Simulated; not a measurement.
# SrBr2, a composed functional: a self-consistent calculation at fixed positions

Program: an electronic-structure code (development build), plane waves with its own PAW datasets. The cell is a known structure type with other elements put in, then strained and with its atoms displaced. It was generated, and needn't be a real material.

## Input

Lengths are in Å, energies in eV and positions fractional. Keys for the starting density, mixing and convergence are left out.

```yaml
crystal:
  lattice:
    - [0.106307, 3.470791, 3.346172]
    - [3.534997, -0.002878, 3.455358]
    - [3.656223, 3.701203, -0.124104]
  atoms:
    - { symbol: Sr, position: [0.007408, 0.987368, 0.999915] }
    - { symbol: Br, position: [0.247216, 0.235605, 0.242894] }
    - { symbol: Br, position: [0.738991, 0.758825, 0.758154] }
kpoints:
  mp_grid: { grid: [5, 5, 4], shift: [0.5, 0.5, 0.5] }
magnetization:
  spin_polarized: false
scf:
  occupations: { method: fermi_dirac }
  lower_state_search: "off"
hamiltonian:
  pseudopotentials: { kind: paw }
  xc: { exchange: { slater: 0.14, pbe: 0.86 }, correlation: lyp }
basis:
  ecutwfc: 420
```

## Result

- Free energy: -9059.5010 eV per cell, -3019.8337 eV per atom (its zero depends on the PAW datasets)
- Energy extrapolated to zero smearing: -9059.5010 eV per cell
- Valence electrons: 24
- k-points at the start of the run: 50
- Spin: not polarised

Electrons near each atom are the smooth valence density's integral over a sphere (radii in Å: Sr 1.40, Br 1.40). The spheres may overlap, only waves up to 11 Å⁻¹ are summed, and the values aren't ionic charges.

| Atom | Electrons |
|---|---|
| Sr 1 | 8.06 |
| Br 2 | 6.20 |
| Br 3 | 6.20 |

Long-wave Fourier components of the smooth valence density, as its integral over the cell times exp(-iG·r), in electrons:

| h k l | d, Å | Re | Im |
|---|---|---|---|
| 0 0 1 | 4.255 | 6.85 | 0.00 |
| 0 1 0 | 4.071 | 6.81 | 0.50 |
| 1 1 1 | 4.061 | 5.33 | 0.16 |
| 1 0 0 | 3.905 | 5.74 | -0.29 |
| 1 0 1 | 3.576 | -2.13 | -0.57 |
| 0 1 1 | 3.537 | -2.04 | 0.34 |
| 1 1 0 | 3.457 | -1.94 | -0.27 |
| 1 1 2 | 2.599 | 8.05 | 0.36 |
| 0 1 -1 | 2.572 | 7.95 | 0.39 |
| 1 0 -1 | 2.474 | 7.25 | 0.01 |
| 1 2 1 | 2.471 | 7.16 | 0.67 |
| 1 -1 0 | 2.438 | 6.95 | -0.34 |
| 2 1 1 | 2.408 | 6.74 | 0.30 |
| 1 0 2 | 2.229 | 2.76 | -0.15 |

This state isn't known to be the ground state.
